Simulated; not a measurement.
# Si4Cu4Tb3, PBE: a self-consistent calculation at fixed positions

Program: an electronic-structure code (development build), plane waves with its own PAW datasets. The cell is strained, with displaced atoms. It was generated, and needn't be a real material.

## Input

Lengths are in Å, energies in eV and positions fractional. Keys for the starting density, mixing and convergence are left out.

```yaml
crystal:
  lattice:
    - [-0.05394, 0.027257, 4.17576]
    - [-0.007039, -6.630402, -0.043151]
    - [6.980099, 3.308953, -2.155835]
  atoms:
    - { symbol: Si, position: [0.206839, 0.722869, 0.443054] }
    - { symbol: Si, position: [0.799056, 0.299355, 0.579251] }
    - { symbol: Cu, position: [0.339493, 0.157805, 0.666972] }
    - { symbol: Cu, position: [0.644794, 0.85061, 0.336732] }
    - { symbol: Cu, position: [0.315199, 0.527155, 0.670125] }
    - { symbol: Cu, position: [0.672084, 0.492473, 0.345236] }
    - { symbol: Si, position: [0.486176, 0.845086, 0.005772] }
    - { symbol: Si, position: [0.489005, 0.179493, 0.032148] }
    - { symbol: Tb, position: [0.1115, 0.130348, 0.257338] }
    - { symbol: Tb, position: [0.887891, 0.876091, 0.771537] }
    - { symbol: Tb, position: [0.011142, 0.519469, 0.012508] }
kpoints:
  mp_grid: { grid: [5, 3, 3], shift: [0.0, 0.0, 0.5] }
magnetization:
  spin_polarized: false
scf:
  occupations: { method: fermi_dirac }
  lower_state_search: "off"
hamiltonian:
  pseudopotentials: { kind: paw }
  xc: pbe
basis:
  ecutwfc: 420
```

## Result

- Free energy: -58865.2276 eV per cell, -5351.3843 eV per atom (its zero depends on the PAW datasets)
- Energy extrapolated to zero smearing: -58864.0002 eV per cell
- Valence electrons: 149
- k-points at the start of the run: 23
- Spin: not polarised

Electrons near each atom are the smooth valence density's integral over a sphere (radii in Å: Si 1.40, Cu 1.40, Tb 1.40). The spheres may overlap, only waves up to 11 Å⁻¹ are summed, and the values aren't ionic charges.

| Atom | Electrons |
|---|---|
| Si 1 | 3.42 |
| Si 2 | 3.41 |
| Cu 3 | 18.57 |
| Cu 4 | 18.64 |
| Cu 5 | 18.71 |
| Cu 6 | 18.73 |
| Si 7 | 3.76 |
| Si 8 | 3.68 |
| Tb 9 | 16.99 |
| Tb 10 | 16.97 |
| Tb 11 | 16.82 |

Long-wave Fourier components of the smooth valence density, as its integral over the cell times exp(-iG·r), in electrons:

| h k l | d, Å | Re | Im |
|---|---|---|---|
| 0 0 1 | 6.948 | -18.0 | -0.72 |
| 0 1 -1 | 5.989 | -3.17 | 2.83 |
| 0 1 0 | 5.978 | -6.70 | 3.03 |
| 1 0 -1 | 4.027 | -1.24 | -1.27 |
| 1 0 0 | 3.970 | -0.21 | -2.79 |
| 0 1 -2 | 3.801 | -0.55 | -2.34 |
| 0 1 1 | 3.793 | -1.11 | 2.15 |
| 1 -1 0 | 3.554 | 29.1 | 1.32 |
| 1 1 -1 | 3.512 | 37.8 | 4.12 |
| 0 0 2 | 3.474 | -36.4 | 3.28 |
| 0 2 -1 | 3.315 | -1.21 | 1.41 |
| 1 -1 -1 | 3.191 | -22.8 | -1.52 |
| 1 1 -2 | 3.164 | -26.2 | -1.34 |
| 1 0 -2 | 3.142 | 50.7 | 3.20 |

This state isn't known to be the ground state.
